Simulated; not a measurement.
# SiCs2, PBEsol: a self-consistent calculation at fixed positions

Program: an electronic-structure code (development build), plane waves with its own PAW datasets. The cell is a crystal's, with a point defect. It was generated, and needn't be a real material.

## Input

Lengths are in Å, energies in eV and positions fractional. Keys for the starting density, mixing and convergence are left out.

```yaml
crystal:
  lattice:
    - [4.282699, 2.498703, 0.088519]
    - [4.273078, -2.482838, 0.020457]
    - [1.096522, -2.602441, -8.213563]
  atoms:
    - { symbol: Si, position: [0.242663, 0.486892, 0.735259] }
    - { symbol: Cs, position: [0.043312, 0.916242, 0.995982] }
    - { symbol: Cs, position: [0.508209, 0.983174, 0.525022] }
kpoints:
  mp_grid: { grid: [4, 5, 3], shift: [0.5, 0.0, 0.5] }
magnetization:
  spin_polarized: false
scf:
  occupations: { method: gaussian, width: 0.1392 }
  lower_state_search: "off"
hamiltonian:
  pseudopotentials: { kind: paw }
  xc: pbesol
basis:
  ecutwfc: 420
```

## Result

- Free energy: -11791.0778 eV per cell, -3930.3593 eV per atom (its zero depends on the PAW datasets)
- Energy extrapolated to zero smearing: -11791.0464 eV per cell
- Valence electrons: 22
- k-points at the start of the run: 30
- Spin: not polarised

Electrons near each atom are the smooth valence density's integral over a sphere (radii in Å: Si 1.40, Cs 1.40). The spheres may overlap, only waves up to 11 Å⁻¹ are summed, and the values aren't ionic charges.

| Atom | Electrons |
|---|---|
| Si 1 | 2.85 |
| Cs 2 | 6.68 |
| Cs 3 | 6.69 |

Long-wave Fourier components of the smooth valence density, as its integral over the cell times exp(-iG·r), in electrons:

| h k l | d, Å | Re | Im |
|---|---|---|---|
| 0 0 1 | 8.191 | -0.26 | 5.04 |
| 1 1 0 | 4.247 | -0.43 | 3.18 |
| 0 1 1 | 4.232 | -0.32 | 0.65 |
| 1 0 0 | 4.207 | -0.05 | -3.28 |
| 1 0 -1 | 4.130 | 7.34 | -0.81 |
| 0 0 2 | 4.095 | 7.48 | -1.58 |
| 0 1 0 | 4.060 | 6.82 | 2.71 |
| 1 1 1 | 3.971 | 7.14 | 0.37 |
| 1 1 -1 | 3.597 | 9.47 | 1.83 |
| 0 1 2 | 3.517 | 8.65 | 1.73 |
| 1 0 1 | 3.446 | 8.82 | -1.51 |
| 1 0 -2 | 3.323 | 0.12 | -0.69 |
| 0 1 -1 | 3.239 | -0.33 | 2.01 |
| 1 1 2 | 3.144 | 0.32 | 0.61 |

This state isn't known to be the ground state.
